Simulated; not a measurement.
# Sr3O10H2F, PBE: a self-consistent calculation at fixed positions

Program: an electronic-structure code (development build), plane waves with its own PAW datasets. The cell is a crystal's, with a point defect. It was generated, and needn't be a real material.

## Input

Lengths are in Å, energies in eV and positions fractional. Keys for the starting density, mixing and convergence are left out.

```yaml
crystal:
  lattice:
    - [3.776544, -1.798589, 4.560402]
    - [0.161943, 7.729013, -0.051871]
    - [-3.377593, -1.750872, 4.572001]
  atoms:
    - { symbol: Sr, position: [0.44968, 0.248961, 0.538326] }
    - { symbol: Sr, position: [0.56789, 0.732327, 0.469634] }
    - { symbol: O, position: [0.065523, 0.248646, 0.897028] }
    - { symbol: O, position: [0.922879, 0.758916, 0.097543] }
    - { symbol: H, position: [0.235488, 0.573229, 0.888494] }
    - { symbol: H, position: [0.766691, 0.434323, 0.102171] }
    - { symbol: O, position: [0.729756, 0.858873, 0.690238] }
    - { symbol: O, position: [0.271463, 0.132773, 0.312584] }
    - { symbol: O, position: [0.687902, 0.027023, 0.279953] }
    - { symbol: O, position: [0.297914, 0.967086, 0.711696] }
    - { symbol: O, position: [0.607581, 0.338651, 0.833761] }
    - { symbol: O, position: [0.38608, 0.659651, 0.176904] }
    - { symbol: Sr, position: [0.981244, 0.990522, 0.012051] }
    - { symbol: O, position: [0.294837, 0.559527, 0.68855] }
    - { symbol: O, position: [0.699775, 0.446461, 0.315255] }
    - { symbol: F, position: [0.019492, 0.605719, 0.534967] }
kpoints:
  mp_grid: { grid: [3, 3, 4], shift: [0.0, 0.5, 0.0] }
magnetization:
  spin_polarized: false
scf:
  occupations: { method: fermi_dirac }
  lower_state_search: "off"
hamiltonian:
  pseudopotentials: { kind: paw }
  xc: pbe
basis:
  ecutwfc: 420
```

## Result

- Free energy: -17114.2818 eV per cell, -1069.6426 eV per atom (its zero depends on the PAW datasets)
- Energy extrapolated to zero smearing: -17113.7964 eV per cell
- Valence electrons: 99
- k-points at the start of the run: 19
- Spin: not polarised

Electrons near each atom are the smooth valence density's integral over a sphere (radii in Å: Sr 1.40, O 0.95, H 0.66, F 0.96). The spheres may overlap, only waves up to 11 Å⁻¹ are summed, and the values aren't ionic charges.

| Atom | Electrons |
|---|---|
| Sr 1 | 8.72 |
| Sr 2 | 8.88 |
| O 3 | 5.27 |
| O 4 | 5.41 |
| H 5 | 0.73 |
| H 6 | 0.62 |
| O 7 | 5.53 |
| O 8 | 5.45 |
| O 9 | 5.41 |
| O 10 | 5.32 |
| O 11 | 5.25 |
| O 12 | 5.20 |
| Sr 13 | 8.73 |
| O 14 | 5.54 |
| O 15 | 5.51 |
| F 16 | 6.38 |

Long-wave Fourier components of the smooth valence density, as its integral over the cell times exp(-iG·r), in electrons:

| h k l | d, Å | Re | Im |
|---|---|---|---|
| 0 1 0 | 7.187 | 2.93 | 5.20 |
| 1 0 0 | 5.764 | -7.01 | 0.89 |
| 0 0 1 | 5.489 | -9.15 | 1.24 |
| 1 -1 0 | 5.035 | 11.4 | -3.70 |
| 0 1 -1 | 4.996 | 5.22 | -1.98 |
| 1 -1 1 | 4.710 | 6.31 | 2.60 |
| 1 0 1 | 4.555 | 27.3 | 2.96 |
| 1 1 0 | 4.101 | -0.18 | 5.35 |
| 0 1 1 | 3.921 | 9.98 | -5.20 |
| 0 2 0 | 3.594 | -2.38 | -5.86 |
| 1 0 -1 | 3.572 | 8.37 | 0.11 |
| 1 -2 1 | 3.521 | -4.52 | -3.21 |
| 0 2 -1 | 3.417 | 12.8 | 9.23 |
| 1 -2 0 | 3.380 | 24.6 | 2.72 |

This state isn't known to be the ground state.
